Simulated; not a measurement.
# Co2Ga6V2, r2SCAN: a self-consistent calculation at fixed positions

Program: an electronic-structure code (development build), plane waves with its own PAW datasets. The cell is a known structure type with other elements put in, at an estimated volume. It was generated, and needn't be a real material.

## Input

Lengths are in Å, energies in eV and positions fractional. Keys for the starting density, mixing and convergence are left out.

```yaml
crystal:
  lattice:
    - [3.711942, 0.0, 0.0]
    - [1.855971, -10.71457, 0.0]
    - [0.0, 0.0, -3.63868]
  atoms:
    - { symbol: Co, position: [0.205, 0.59, 0.75] }
    - { symbol: Co, position: [0.795, 0.41, 0.25] }
    - { symbol: Ga, position: [0.653, 0.694, 0.75] }
    - { symbol: Ga, position: [0.347, 0.306, 0.25] }
    - { symbol: V, position: [0.928, 0.144, 0.75] }
    - { symbol: V, position: [0.072, 0.856, 0.25] }
    - { symbol: Ga, position: [0.326, 0.348, 0.75] }
    - { symbol: Ga, position: [0.674, 0.652, 0.25] }
    - { symbol: Ga, position: [0.525, 0.95, 0.75] }
    - { symbol: Ga, position: [0.475, 0.05, 0.25] }
kpoints:
  mp_grid: { grid: [5, 2, 5], shift: [0.5, 0.0, 0.0] }
magnetization:
  spin_polarized: false
scf:
  occupations: { method: fermi_dirac, width: 0.0211 }
  lower_state_search: "off"
hamiltonian:
  pseudopotentials: { kind: paw }
  xc: r2scan
basis:
  ecutwfc: 500
```

## Result

- Free energy: -38825.1667 eV per cell, -3882.5167 eV per atom (its zero depends on the PAW datasets)
- Energy extrapolated to zero smearing: -38825.1615 eV per cell
- Valence electrons: 138
- k-points at the start of the run: 18
- Spin: not polarised

Electrons near each atom are the smooth valence density's integral over a sphere (radii in Å: Co 1.39, Ga 1.40, V 1.40). The spheres may overlap, only waves up to 11 Å⁻¹ are summed, and the values aren't ionic charges.

| Atom | Electrons |
|---|---|
| Co 1 | 16.86 |
| Co 2 | 16.86 |
| Ga 3 | 13.84 |
| Ga 4 | 13.84 |
| V 5 | 11.82 |
| V 6 | 11.82 |
| Ga 7 | 13.49 |
| Ga 8 | 13.49 |
| Ga 9 | 12.81 |
| Ga 10 | 12.81 |

Long-wave Fourier components of the smooth valence density, as its integral over the cell times exp(-iG·r), in electrons:

| h k l | d, Å | Re | Im |
|---|---|---|---|
| 0 1 0 | 10.715 | -11.8 | 0.00 |
| 0 2 0 | 5.357 | 1.35 | 0.00 |
| 1 0 0 | 3.658 | -15.9 | 0.00 |
| 1 1 0 | 3.658 | -15.9 | 0.00 |
| 0 3 0 | 3.571 | 34.8 | 0.00 |
| 0 1 1 | 3.445 | -8.65 | 0.00 |
| 0 1 -1 | 3.445 | 8.65 | 0.00 |
| 1 2 0 | 3.294 | 4.31 | 0.00 |
| 1 -1 0 | 3.294 | 4.30 | 0.00 |
| 0 2 1 | 3.010 | 23.0 | 0.00 |
| 0 2 -1 | 3.010 | -23.0 | 0.00 |
| 1 3 0 | 2.806 | -12.0 | 0.00 |
| 1 -2 0 | 2.806 | -12.0 | 0.00 |
| 0 4 0 | 2.679 | -34.0 | 0.00 |

This state isn't known to be the ground state.
